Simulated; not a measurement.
# BaSm2NiO5, PBEsol: a self-consistent calculation at fixed positions

Program: an electronic-structure code (development build), plane waves with its own PAW datasets. The cell is strained, with displaced atoms. It was generated, and needn't be a real material.

## Input

Lengths are in Å, energies in eV and positions fractional. Keys for the starting density, mixing and convergence are left out.

```yaml
crystal:
  lattice:
    - [0.009785, 6.065463, 0.011818]
    - [3.80514, 0.006339, -0.007134]
    - [1.918296, 3.024275, -5.944884]
  atoms:
    - { symbol: Ba, position: [0.012219, 0.969942, 0.008854] }
    - { symbol: Sm, position: [0.696419, 0.164398, 0.588726] }
    - { symbol: Sm, position: [0.291825, 0.80444, 0.391122] }
    - { symbol: Ni, position: [0.485938, 0.480075, 0.033682] }
    - { symbol: O, position: [0.111308, 0.3785, 0.302303] }
    - { symbol: O, position: [0.589687, 0.348597, 0.29152] }
    - { symbol: O, position: [0.897555, 0.629346, 0.721154] }
    - { symbol: O, position: [0.406409, 0.647953, 0.710338] }
    - { symbol: O, position: [0.493876, 0.98314, 0.001869] }
kpoints:
  mp_grid: { grid: [4, 5, 3], shift: [0.5, 0.0, 0.5] }
magnetization:
  spin_polarized: false
scf:
  occupations: { method: fermi_dirac }
  lower_state_search: "off"
hamiltonian:
  pseudopotentials: { kind: paw }
  xc: pbesol
basis:
  ecutwfc: 420
```

## Result

- Free energy: -30762.4985 eV per cell, -3418.0554 eV per atom (its zero depends on the PAW datasets)
- Energy extrapolated to zero smearing: -30761.7295 eV per cell
- Valence electrons: 90
- k-points at the start of the run: 30
- Spin: not polarised

Electrons near each atom are the smooth valence density's integral over a sphere (radii in Å: Ba 1.40, Sm 1.40, Ni 1.38, O 0.95). The spheres may overlap, only waves up to 11 Å⁻¹ are summed, and the values aren't ionic charges.

| Atom | Electrons |
|---|---|
| Ba 1 | 7.34 |
| Sm 2 | 13.69 |
| Sm 3 | 13.77 |
| Ni 4 | 17.93 |
| O 5 | 5.61 |
| O 6 | 5.58 |
| O 7 | 5.51 |
| O 8 | 5.54 |
| O 9 | 5.68 |

Long-wave Fourier components of the smooth valence density, as its integral over the cell times exp(-iG·r), in electrons:

| h k l | d, Å | Re | Im |
|---|---|---|---|
| 0 0 1 | 5.947 | 1.91 | -5.00 |
| 1 0 0 | 5.412 | -23.1 | -2.82 |
| 1 0 1 | 5.395 | -23.6 | 1.15 |
| 0 1 1 | 3.628 | -12.9 | 3.38 |
| 0 1 0 | 3.620 | -9.40 | 0.56 |
| 1 0 -1 | 3.325 | 1.84 | -4.83 |
| 1 0 2 | 3.313 | 1.92 | 6.96 |
| 1 1 1 | 3.228 | -2.61 | -4.13 |
| 1 -1 0 | 3.219 | -5.92 | -0.11 |
| 2 0 1 | 3.033 | 20.7 | 2.53 |
| 0 0 2 | 2.974 | 10.0 | -4.11 |
| 1 1 2 | 2.838 | 24.9 | -1.25 |
| 1 -1 -1 | 2.837 | 26.3 | -0.43 |
| 1 1 0 | 2.836 | 23.1 | 4.76 |

This state isn't known to be the ground state.
